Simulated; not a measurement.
# NiHg3P4, a composed functional: a self-consistent calculation at fixed positions

Program: an electronic-structure code (development build), plane waves with its own PAW datasets. The cell is a known structure type with other elements put in, at an estimated volume. It was generated, and needn't be a real material.

## Input

Lengths are in Å, energies in eV and positions fractional. Keys for the starting density, mixing and convergence are left out.

```yaml
crystal:
  lattice:
    - [0.0, 5.524305, 0.0]
    - [5.524305, 0.0, 0.0]
    - [2.762153, 2.762153, -5.540579]
  atoms:
    - { symbol: Ni, position: [0.0, 0.0, 0.0] }
    - { symbol: Hg, position: [0.5, 0.5, 0.0] }
    - { symbol: P, position: [0.6386, 0.1242, 0.2372] }
    - { symbol: P, position: [0.8758, 0.8758, 0.7628] }
    - { symbol: P, position: [0.1242, 0.6386, 0.2372] }
    - { symbol: P, position: [0.3614, 0.3614, 0.7628] }
    - { symbol: Hg, position: [0.25, 0.75, 0.5] }
    - { symbol: Hg, position: [0.75, 0.25, 0.5] }
kpoints:
  mp_grid: { grid: [4, 4, 3], shift: [0.5, 0.5, 0.5] }
magnetization:
  spin_polarized: false
scf:
  occupations: { method: cold, width: 0.0887 }
  lower_state_search: "off"
hamiltonian:
  pseudopotentials: { kind: paw }
  xc: { exchange: { rpw86: 0.81, rpbe: 0.19 }, correlation: lda }
basis:
  ecutwfc: 420
```

## Result

- Free energy: -50947.7513 eV per cell, -6368.4689 eV per atom (its zero depends on the PAW datasets)
- Energy extrapolated to zero smearing: -50947.7511 eV per cell
- Valence electrons: 98
- k-points at the start of the run: 16
- Spin: not polarised

Electrons near each atom are the smooth valence density's integral over a sphere (radii in Å: Ni 1.38, Hg 1.40, P 1.39). The spheres may overlap, only waves up to 11 Å⁻¹ are summed, and the values aren't ionic charges.

| Atom | Electrons |
|---|---|
| Ni 1 | 17.72 |
| Hg 2 | 18.95 |
| P 3 | 4.72 |
| P 4 | 4.72 |
| P 5 | 4.72 |
| P 6 | 4.72 |
| Hg 7 | 18.88 |
| Hg 8 | 18.88 |

Long-wave Fourier components of the smooth valence density, as its integral over the cell times exp(-iG·r), in electrons:

| h k l | d, Å | Re | Im |
|---|---|---|---|
| 0 0 1 | 5.541 | 0.48 | 0.00 |
| 1 -1 0 | 3.906 | 0.20 | 0.00 |
| 1 1 1 | 3.906 | 0.21 | 0.00 |
| 1 -1 -1 | 3.193 | 53.3 | -8.07 |
| 1 -1 1 | 3.193 | 53.3 | 8.07 |
| 1 1 0 | 3.193 | 53.3 | 8.06 |
| 1 1 2 | 3.193 | 53.3 | -8.06 |
| 0 1 2 | 3.071 | 0.81 | 0.00 |
| 0 1 -1 | 3.071 | 0.81 | 0.00 |
| 1 0 2 | 3.071 | 0.81 | 0.00 |
| 1 0 -1 | 3.071 | 0.81 | 0.00 |
| 0 0 2 | 2.770 | 42.0 | -0.01 |
| 0 2 1 | 2.762 | 41.9 | 0.00 |
| 2 0 1 | 2.762 | 41.9 | 0.00 |

This state isn't known to be the ground state.
